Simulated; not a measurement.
# Bi2Sc2O8, BLYP: a self-consistent calculation at fixed positions

Program: an electronic-structure code (development build), plane waves with its own PAW datasets. The cell is a known structure type with other elements put in, at an estimated volume. It was generated, and needn't be a real material.

## Input

Lengths are in Å, energies in eV and positions fractional. Keys for the starting density, mixing and convergence are left out.

```yaml
crystal:
  lattice:
    - [4.005943, 0.0, 0.0]
    - [2.002971, -7.687393, 0.0]
    - [0.0, 0.0, -5.751688]
  atoms:
    - { symbol: Bi, position: [0.3183, 0.3634, 0.75] }
    - { symbol: Bi, position: [0.6817, 0.6366, 0.25] }
    - { symbol: Sc, position: [0.0819, 0.8362, 0.75] }
    - { symbol: Sc, position: [0.9181, 0.1638, 0.25] }
    - { symbol: O, position: [0.0, 0.0, 0.0] }
    - { symbol: O, position: [0.0, 0.0, 0.5] }
    - { symbol: O, position: [0.6105, 0.779, 0.75] }
    - { symbol: O, position: [0.3895, 0.221, 0.25] }
    - { symbol: O, position: [0.1763, 0.6474, 0.513] }
    - { symbol: O, position: [0.8237, 0.3526, 0.013] }
    - { symbol: O, position: [0.8237, 0.3526, 0.487] }
    - { symbol: O, position: [0.1763, 0.6474, 0.987] }
kpoints:
  mp_grid: { grid: [5, 3, 3], shift: [0.5, 0.0, 0.0] }
magnetization:
  spin_polarized: false
scf:
  occupations: { method: fermi_dirac }
  lower_state_search: "off"
hamiltonian:
  pseudopotentials: { kind: paw }
  xc: blyp
basis:
  ecutwfc: 420
```

## Result

- Free energy: -33686.6839 eV per cell, -2807.2237 eV per atom (its zero depends on the PAW datasets)
- Energy extrapolated to zero smearing: -33686.4546 eV per cell
- Valence electrons: 100
- k-points at the start of the run: 16
- Spin: not polarised

Electrons near each atom are the smooth valence density's integral over a sphere (radii in Å: Bi 1.40, Sc 1.40, O 0.95). The spheres may overlap, only waves up to 11 Å⁻¹ are summed, and the values aren't ionic charges.

| Atom | Electrons |
|---|---|
| Bi 1 | 12.39 |
| Bi 2 | 12.39 |
| Sc 3 | 10.84 |
| Sc 4 | 10.84 |
| O 5 | 5.62 |
| O 6 | 5.62 |
| O 7 | 5.52 |
| O 8 | 5.52 |
| O 9 | 5.56 |
| O 10 | 5.56 |
| O 11 | 5.56 |
| O 12 | 5.56 |

Long-wave Fourier components of the smooth valence density, as its integral over the cell times exp(-iG·r), in electrons:

| h k l | d, Å | Re | Im |
|---|---|---|---|
| 0 1 0 | 7.687 | -7.24 | 0.00 |
| 0 1 1 | 4.605 | -9.94 | 0.00 |
| 0 1 -1 | 4.605 | 9.94 | 0.00 |
| 1 0 0 | 3.877 | 16.7 | 0.00 |
| 1 1 0 | 3.877 | 16.7 | 0.00 |
| 0 2 0 | 3.844 | -14.8 | 0.00 |
| 1 0 1 | 3.215 | 17.1 | 0.00 |
| 1 0 -1 | 3.215 | -17.1 | 0.00 |
| 1 1 1 | 3.215 | -17.1 | 0.00 |
| 1 1 -1 | 3.215 | 17.1 | 0.00 |
| 0 2 1 | 3.196 | -30.1 | 0.00 |
| 0 2 -1 | 3.196 | 30.1 | 0.00 |
| 1 2 0 | 3.156 | 11.6 | 0.00 |
| 1 -1 0 | 3.156 | 11.6 | 0.00 |

This state isn't known to be the ground state.
